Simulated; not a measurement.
# O4I8, a composed functional: a self-consistent calculation at fixed positions

Program: an electronic-structure code (development build), plane waves with its own PAW datasets. The cell is a known structure type with other elements put in, at an estimated volume. It was generated, and needn't be a real material.

## Input

Lengths are in Å, energies in eV and positions fractional. Keys for the starting density, mixing and convergence are left out.

```yaml
crystal:
  lattice:
    - [11.320225, 0.0, 0.0]
    - [0.0, 4.517806, 0.0]
    - [0.0, 0.0, 7.698635]
  atoms:
    - { symbol: O, position: [0.17, 0.25, 0.13] }
    - { symbol: O, position: [0.33, 0.75, 0.63] }
    - { symbol: O, position: [0.67, 0.25, 0.37] }
    - { symbol: O, position: [0.83, 0.75, 0.87] }
    - { symbol: I, position: [0.392, 0.25, 0.377] }
    - { symbol: I, position: [0.108, 0.75, 0.877] }
    - { symbol: I, position: [0.892, 0.25, 0.123] }
    - { symbol: I, position: [0.608, 0.75, 0.623] }
    - { symbol: I, position: [0.38, 0.25, 0.883] }
    - { symbol: I, position: [0.12, 0.75, 0.383] }
    - { symbol: I, position: [0.88, 0.25, 0.617] }
    - { symbol: I, position: [0.62, 0.75, 0.117] }
kpoints:
  mp_grid: { grid: [2, 4, 3], shift: [0.0, 0.5, 0.0] }
magnetization:
  spin_polarized: false
scf:
  occupations: { method: cold, width: 0.1365 }
  lower_state_search: "off"
hamiltonian:
  pseudopotentials: { kind: paw }
  xc: { exchange: b88, correlation: none }
basis:
  ecutwfc: 420
```

## Result

- Free energy: -61877.7912 eV per cell, -5156.4826 eV per atom (its zero depends on the PAW datasets)
- Energy extrapolated to zero smearing: -61877.7820 eV per cell
- Valence electrons: 160
- k-points at the start of the run: 8
- Spin: not polarised

Electrons near each atom are the smooth valence density's integral over a sphere (radii in Å: O 0.95, I 1.40). The spheres may overlap, only waves up to 11 Å⁻¹ are summed, and the values aren't ionic charges.

| Atom | Electrons |
|---|---|
| O 1 | 5.18 |
| O 2 | 5.18 |
| O 3 | 5.18 |
| O 4 | 5.18 |
| I 5 | 14.79 |
| I 6 | 14.79 |
| I 7 | 14.79 |
| I 8 | 14.79 |
| I 9 | 14.79 |
| I 10 | 14.79 |
| I 11 | 14.79 |
| I 12 | 14.79 |

Long-wave Fourier components of the smooth valence density, as its integral over the cell times exp(-iG·r), in electrons:

| h k l | d, Å | Re | Im |
|---|---|---|---|
| 1 0 1 | 6.366 | 8.42 | 0.00 |
| 1 0 -1 | 6.366 | 8.42 | 0.00 |
| 2 0 0 | 5.660 | 3.82 | 0.00 |
| 2 0 1 | 4.560 | -12.3 | 0.00 |
| 2 0 -1 | 4.560 | 12.3 | 0.00 |
| 0 1 1 | 3.896 | -15.9 | 0.00 |
| 0 1 -1 | 3.896 | 15.9 | 0.00 |
| 0 0 2 | 3.849 | 4.74 | 0.00 |
| 1 1 1 | 3.684 | -14.5 | 0.00 |
| 1 1 -1 | 3.684 | -14.5 | 0.00 |
| 1 -1 1 | 3.684 | 14.5 | 0.00 |
| 1 -1 -1 | 3.684 | 14.5 | 0.00 |
| 1 0 2 | 3.644 | 43.6 | 0.00 |
| 1 0 -2 | 3.644 | -43.6 | 0.00 |

This state isn't known to be the ground state.
